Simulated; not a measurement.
# F6FeSn, r2SCAN: a self-consistent calculation at fixed positions

Program: an electronic-structure code (development build), plane waves with its own PAW datasets. The cell matches entry 1537432 of the Crystallography Open Database, at 1.024 times its volume per atom.

## Input

Lengths are in Å, energies in eV and positions fractional. Keys for the starting density, mixing and convergence are left out.

```yaml
crystal:
  lattice:
    - [2.65637728, 1.5336622, 4.72570022]
    - [-2.65637728, 1.5336622, 4.72570022]
    - [0.0, -3.06732439, 4.72570022]
  atoms:
    - { symbol: F, position: [0.421, 0.809, 0.019] }
    - { symbol: F, position: [0.019, 0.421, 0.809] }
    - { symbol: F, position: [0.809, 0.019, 0.421] }
    - { symbol: F, position: [0.579, 0.191, 0.981] }
    - { symbol: F, position: [0.981, 0.579, 0.191] }
    - { symbol: F, position: [0.191, 0.981, 0.579] }
    - { symbol: Fe, position: [0.5, 0.5, 0.5] }
    - { symbol: Sn, position: [0.0, 0.0, 0.0] }
kpoints:
  mp_grid: { grid: [4, 4, 4], shift: [0.5, 0.5, 0.5] }
magnetization:
  spin_polarized: true
scf:
  occupations: { method: gaussian, width: 0.0783 }
hamiltonian:
  pseudopotentials: { kind: paw }
  xc: r2scan
basis:
  ecutwfc: 500
```

## Result

- Free energy: -15384.1558 eV per cell, -1923.0195 eV per atom (its zero depends on the PAW datasets)
- Energy extrapolated to zero smearing: -15384.1558 eV per cell
- Valence electrons: 72
- k-points at the start of the run: 32 (the crystal's symmetry wasn't imposed)
- Spin: collinear
- Total spin moment of the cell: about 4.0 μB

Electrons near each atom are the smooth valence density's integral over a sphere (radii in Å: F 0.96, Fe 1.40, Sn 1.40). The spheres may overlap, only waves up to 11 Å⁻¹ are summed, and the values aren't ionic charges. The spin moments are the program's own, from other spheres that don't overlap.

| Atom | Electrons | Spin moment, μB |
|---|---|---|
| F 1 | 6.71 | 0.02 |
| F 2 | 6.71 | 0.01 |
| F 3 | 6.71 | 0.02 |
| F 4 | 6.71 | 0.02 |
| F 5 | 6.71 | 0.01 |
| F 6 | 6.71 | 0.02 |
| Fe 7 | 14.36 | 3.70 |
| Sn 8 | 12.51 | 0.00 |

Long-wave Fourier components of the smooth valence density, as its integral over the cell times exp(-iG·r), in electrons:

| h k l | d, Å | Re | Im |
|---|---|---|---|
| 1 1 1 | 4.726 | -2.53 | 0.00 |
| 0 0 1 | 4.376 | 3.14 | 0.00 |
| 0 1 0 | 4.376 | 3.10 | 0.00 |
| 1 0 0 | 4.376 | 3.16 | 0.00 |
| 1 1 0 | 3.859 | 17.7 | 0.00 |
| 0 1 1 | 3.859 | 17.7 | 0.00 |
| 1 0 1 | 3.859 | 17.8 | 0.00 |
| 1 1 2 | 2.808 | 21.9 | 0.00 |
| 1 2 1 | 2.808 | 21.9 | 0.00 |
| 2 1 1 | 2.808 | 21.9 | 0.00 |
| 0 1 -1 | 2.656 | 4.24 | 0.00 |
| 1 0 -1 | 2.656 | 4.14 | 0.00 |
| 1 -1 0 | 2.656 | 4.24 | 0.00 |
| 2 2 1 | 2.414 | -7.82 | 0.00 |

This state isn't known to be the ground state.
